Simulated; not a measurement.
# Sr2In2S4O2, a composed functional: a self-consistent calculation at fixed positions

Program: an electronic-structure code (development build), plane waves with its own PAW datasets. The cell is a known structure type with other elements put in, at an estimated volume, with no exact symmetry. It was generated, and needn't be a real material.

## Input

Lengths are in Å, energies in eV and positions fractional. Keys for the starting density, mixing and convergence are left out.

```yaml
crystal:
  lattice:
    - [4.13368813, -0.00878069, 0.01696734]
    - [-0.00878367, 3.96778326, -0.02872121]
    - [0.05410726, -0.0915566, 13.33952425]
  atoms:
    - { symbol: Sr, position: [0.272137, 0.263872, 0.100766] }
    - { symbol: Sr, position: [0.711939, 0.754083, 0.917383] }
    - { symbol: In, position: [0.202187, 0.278949, 0.598232] }
    - { symbol: In, position: [0.796244, 0.75314, 0.384446] }
    - { symbol: S, position: [0.194689, 0.224857, 0.397552] }
    - { symbol: S, position: [0.721134, 0.809746, 0.587265] }
    - { symbol: S, position: [0.312352, 0.274315, 0.79516] }
    - { symbol: S, position: [0.704431, 0.798357, 0.197784] }
    - { symbol: O, position: [0.701075, 0.221635, 0.992383] }
    - { symbol: O, position: [0.280442, 0.767048, 0.989667] }
kpoints:
  mp_grid: { grid: [4, 5, 2], shift: [0.0, 0.0, 0.0] }
magnetization:
  spin_polarized: false
scf:
  occupations: { method: fermi_dirac }
  lower_state_search: "off"
hamiltonian:
  pseudopotentials: { kind: paw }
  xc: { exchange: r2scan, correlation: pbe }
basis:
  ecutwfc: 500
```

## Result

- Free energy: -23098.7464 eV per cell, -2309.8746 eV per atom (its zero depends on the PAW datasets)
- Energy extrapolated to zero smearing: -23098.6283 eV per cell
- Valence electrons: 82
- k-points at the start of the run: 22
- Spin: not polarised

Electrons near each atom are the smooth valence density's integral over a sphere (radii in Å: Sr 1.40, In 1.40, S 1.32, O 0.95). The spheres may overlap, only waves up to 11 Å⁻¹ are summed, and the values aren't ionic charges.

| Atom | Electrons |
|---|---|
| Sr 1 | 8.14 |
| Sr 2 | 8.52 |
| In 3 | 11.16 |
| In 4 | 11.28 |
| S 5 | 5.34 |
| S 6 | 5.26 |
| S 7 | 5.07 |
| S 8 | 5.26 |
| O 9 | 5.63 |
| O 10 | 5.62 |

Long-wave Fourier components of the smooth valence density, as its integral over the cell times exp(-iG·r), in electrons:

| h k l | d, Å | Re | Im |
|---|---|---|---|
| 0 0 1 | 13.338 | 2.26 | -1.67 |
| 0 0 2 | 6.669 | 18.4 | 1.11 |
| 0 0 3 | 4.446 | 11.8 | 3.43 |
| 1 0 0 | 4.134 | -1.52 | 0.23 |
| 0 1 0 | 3.967 | 2.21 | -0.01 |
| 1 0 1 | 3.957 | -2.75 | -1.41 |
| 1 0 -1 | 3.939 | -17.0 | 2.61 |
| 0 1 -1 | 3.817 | -6.36 | 2.94 |
| 0 1 1 | 3.788 | 8.17 | -0.73 |
| 1 0 2 | 3.526 | -16.2 | 0.90 |
| 1 0 -2 | 3.501 | 15.6 | -1.04 |
| 0 1 -2 | 3.431 | 17.9 | -0.77 |
| 0 1 2 | 3.389 | -15.4 | 1.01 |
| 0 0 4 | 3.334 | -13.8 | 0.10 |

This state isn't known to be the ground state.
